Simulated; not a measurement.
# Cl8Cu2Rb4, r2SCAN: a self-consistent calculation at fixed positions

Program: an electronic-structure code (development build), plane waves with its own PAW datasets. The cell matches entry 1528214 of the Crystallography Open Database, at 0.977 times its volume per atom.

## Input

Lengths are in Å, energies in eV and positions fractional. Keys for the starting density, mixing and convergence are left out.

```yaml
crystal:
  lattice:
    - [0.0, 7.142423, 0.0]
    - [7.708101, -3.571212, 0.0]
    - [0.0, 0.0, -7.132499]
  atoms:
    - { symbol: Cl, position: [0.1496, 0.2992, 0.0] }
    - { symbol: Cl, position: [0.3504, 0.7008, 0.5] }
    - { symbol: Cl, position: [0.8504, 0.7008, 0.0] }
    - { symbol: Cl, position: [0.6496, 0.2992, 0.5] }
    - { symbol: Cl, position: [0.234, 0.0, 0.768] }
    - { symbol: Cl, position: [0.266, 0.0, 0.268] }
    - { symbol: Cl, position: [0.766, 0.0, 0.232] }
    - { symbol: Cl, position: [0.734, 0.0, 0.732] }
    - { symbol: Cu, position: [0.0, 0.0, 0.0] }
    - { symbol: Cu, position: [0.5, 0.0, 0.5] }
    - { symbol: Rb, position: [0.3584, 0.7168, 0.0] }
    - { symbol: Rb, position: [0.1416, 0.2832, 0.5] }
    - { symbol: Rb, position: [0.6416, 0.2832, 0.0] }
    - { symbol: Rb, position: [0.8584, 0.7168, 0.5] }
kpoints:
  mp_grid: { grid: [3, 3, 3], shift: [0.0, 0.0, 0.5] }
magnetization:
  spin_polarized: false
scf:
  occupations: { method: fermi_dirac, width: 0.0766 }
  lower_state_search: "off"
hamiltonian:
  pseudopotentials: { kind: paw }
  xc: r2scan
basis:
  ecutwfc: 500
```

## Result

- Free energy: -35065.0370 eV per cell, -2504.6455 eV per atom (its zero depends on the PAW datasets)
- Energy extrapolated to zero smearing: -35064.9622 eV per cell
- Valence electrons: 130
- k-points at the start of the run: 8
- Spin: not polarised

Electrons near each atom are the smooth valence density's integral over a sphere (radii in Å: Cl 1.28, Cu 1.40, Rb 1.40). The spheres may overlap, only waves up to 11 Å⁻¹ are summed, and the values aren't ionic charges.

| Atom | Electrons |
|---|---|
| Cl 1 | 6.24 |
| Cl 2 | 6.24 |
| Cl 3 | 6.24 |
| Cl 4 | 6.24 |
| Cl 5 | 6.24 |
| Cl 6 | 6.24 |
| Cl 7 | 6.24 |
| Cl 8 | 6.24 |
| Cu 9 | 18.44 |
| Cu 10 | 18.44 |
| Rb 11 | 7.47 |
| Rb 12 | 7.47 |
| Rb 13 | 7.47 |
| Rb 14 | 7.47 |

Long-wave Fourier components of the smooth valence density, as its integral over the cell times exp(-iG·r), in electrons:

| h k l | d, Å | Re | Im |
|---|---|---|---|
| 0 1 0 | 7.708 | 47.5 | 0.00 |
| 1 0 1 | 4.796 | 30.6 | 0.00 |
| 1 0 -1 | 4.796 | 30.6 | 0.00 |
| 1 -1 1 | 4.796 | 30.6 | 0.00 |
| 1 -1 -1 | 4.796 | 30.6 | 0.00 |
| 0 2 0 | 3.854 | 15.0 | 0.00 |
| 1 1 1 | 3.601 | 32.5 | 0.00 |
| 1 1 -1 | 3.601 | 32.5 | 0.00 |
| 1 -2 1 | 3.601 | 32.5 | 0.00 |
| 1 -2 -1 | 3.601 | 32.5 | 0.00 |
| 2 -1 0 | 3.571 | 51.4 | 0.00 |
| 0 0 2 | 3.566 | 51.5 | 0.00 |
| 2 0 0 | 3.240 | 5.86 | 0.00 |
| 2 -2 0 | 3.240 | 5.86 | 0.00 |

This state isn't known to be the ground state.
